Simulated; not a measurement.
# O8Tl4Au4, PBE: a self-consistent calculation at fixed positions

Program: an electronic-structure code (development build), plane waves with its own PAW datasets. The cell is a known structure type with other elements put in, at an estimated volume. It was generated, and needn't be a real material.

## Input

Lengths are in Å, energies in eV and positions fractional. Keys for the starting density, mixing and convergence are left out.

```yaml
crystal:
  lattice:
    - [3.427719, 0.0, 0.0]
    - [0.0, 5.975487, 0.0]
    - [0.0, 0.0, 11.633782]
  atoms:
    - { symbol: O, position: [0.25, 0.249, 0.461] }
    - { symbol: O, position: [0.75, 0.251, 0.961] }
    - { symbol: O, position: [0.75, 0.751, 0.539] }
    - { symbol: O, position: [0.25, 0.749, 0.039] }
    - { symbol: Tl, position: [0.25, 0.796, 0.631] }
    - { symbol: Tl, position: [0.75, 0.704, 0.131] }
    - { symbol: Tl, position: [0.75, 0.204, 0.369] }
    - { symbol: Tl, position: [0.25, 0.296, 0.869] }
    - { symbol: O, position: [0.25, 0.046, 0.745] }
    - { symbol: O, position: [0.75, 0.454, 0.245] }
    - { symbol: O, position: [0.75, 0.954, 0.255] }
    - { symbol: O, position: [0.25, 0.546, 0.755] }
    - { symbol: Au, position: [0.25, 0.189, 0.131] }
    - { symbol: Au, position: [0.75, 0.311, 0.631] }
    - { symbol: Au, position: [0.75, 0.811, 0.869] }
    - { symbol: Au, position: [0.25, 0.689, 0.369] }
kpoints:
  mp_grid: { grid: [5, 3, 2], shift: [0.5, 0.0, 0.0] }
magnetization:
  spin_polarized: false
scf:
  occupations: { method: fermi_dirac }
  lower_state_search: "off"
hamiltonian:
  pseudopotentials: { kind: paw }
  xc: pbe
basis:
  ecutwfc: 420
```

## Result

- Free energy: -102888.7890 eV per cell, -6430.5493 eV per atom (its zero depends on the PAW datasets)
- Energy extrapolated to zero smearing: -102888.7203 eV per cell
- Valence electrons: 176
- k-points at the start of the run: 12
- Spin: not polarised

Electrons near each atom are the smooth valence density's integral over a sphere (radii in Å: O 0.95, Tl 1.40, Au 1.40). The spheres may overlap, only waves up to 11 Å⁻¹ are summed, and the values aren't ionic charges.

| Atom | Electrons |
|---|---|
| O 1 | 5.61 |
| O 2 | 5.61 |
| O 3 | 5.61 |
| O 4 | 5.61 |
| Tl 5 | 11.75 |
| Tl 6 | 11.75 |
| Tl 7 | 11.75 |
| Tl 8 | 11.75 |
| O 9 | 5.63 |
| O 10 | 5.63 |
| O 11 | 5.63 |
| O 12 | 5.63 |
| Au 13 | 17.56 |
| Au 14 | 17.56 |
| Au 15 | 17.56 |
| Au 16 | 17.56 |

Long-wave Fourier components of the smooth valence density, as its integral over the cell times exp(-iG·r), in electrons:

| h k l | d, Å | Re | Im |
|---|---|---|---|
| 0 0 2 | 5.817 | -10.7 | 0.00 |
| 0 1 1 | 5.315 | 7.63 | 0.00 |
| 0 1 -1 | 5.315 | 7.63 | 0.00 |
| 0 1 2 | 4.168 | -10.2 | 0.00 |
| 0 1 -2 | 4.168 | 10.2 | 0.00 |
| 1 0 1 | 3.288 | -0.91 | 0.00 |
| 1 0 -1 | 3.288 | 0.91 | 0.00 |
| 0 1 3 | 3.253 | -6.46 | 0.00 |
| 0 1 -3 | 3.253 | -6.46 | 0.00 |
| 0 2 0 | 2.988 | -59.3 | 0.00 |
| 0 0 4 | 2.908 | -44.4 | 0.00 |
| 0 2 1 | 2.894 | -24.2 | 0.00 |
| 0 2 -1 | 2.894 | 24.2 | 0.00 |
| 1 1 1 | 2.881 | -28.7 | 0.00 |

This state isn't known to be the ground state.
